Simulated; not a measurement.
# MoN, r2SCAN: a self-consistent calculation at fixed positions

Program: an electronic-structure code (development build), plane waves with its own PAW datasets. The cell is a known structure type with other elements put in, then strained and with its atoms displaced. It was generated, and needn't be a real material.

## Input

Lengths are in Å, energies in eV and positions fractional. Keys for the starting density, mixing and convergence are left out.

```yaml
crystal:
  lattice:
    - [-0.007204, 2.145553, 2.112212]
    - [2.060497, 0.044314, 2.060694]
    - [2.070728, 2.104266, 0.034082]
  atoms:
    - { symbol: Mo, position: [0.992825, 0.07379, 0.89339] }
    - { symbol: "N", position: [0.509199, 0.529428, 0.49498] }
kpoints:
  mp_grid: { grid: [7, 7, 7], shift: [0.5, 0.0, 0.5] }
magnetization:
  spin_polarized: false
scf:
  occupations: { method: fermi_dirac }
hamiltonian:
  pseudopotentials: { kind: paw }
  xc: r2scan
basis:
  ecutwfc: 500
```

## Result

- Free energy: -5351.9857 eV per cell, -2675.9929 eV per atom (its zero depends on the PAW datasets)
- Energy extrapolated to zero smearing: -5351.9658 eV per cell
- Valence electrons: 19
- k-points at the start of the run: 172
- Spin: not polarised

Electrons near each atom are the smooth valence density's integral over a sphere (radii in Å: Mo 1.40, N 1.02). The spheres may overlap, only waves up to 11 Å⁻¹ are summed, and the values aren't ionic charges.

| Atom | Electrons |
|---|---|
| Mo 1 | 13.78 |
| N 2 | 5.43 |

Long-wave Fourier components of the smooth valence density, as the integral over the cell of the density times exp(-iG·r), in electrons:

| h k l | d, Å | Re | Im |
|---|---|---|---|
| 1 0 0 | 2.440 | 3.24 | 0.44 |
| 1 1 1 | 2.429 | 3.08 | 2.13 |
| 0 0 1 | 2.377 | 1.81 | 3.58 |
| 0 1 0 | 2.361 | 2.48 | -2.11 |
| 1 0 1 | 2.101 | 5.90 | 3.08 |
| 0 1 1 | 2.069 | 6.77 | 0.61 |
| 1 1 0 | 2.068 | 6.42 | -2.42 |
| 2 1 1 | 1.505 | 3.18 | 0.32 |
| 1 1 2 | 1.476 | 2.28 | 1.40 |
| 1 -1 0 | 1.473 | 2.83 | 1.11 |
| 1 0 -1 | 1.469 | 2.71 | -1.26 |
| 1 2 1 | 1.457 | 2.87 | -0.82 |
| 0 1 -1 | 1.445 | 1.79 | -1.92 |
| 2 0 1 | 1.278 | 0.31 | 0.83 |

This state isn't known to be the ground state.
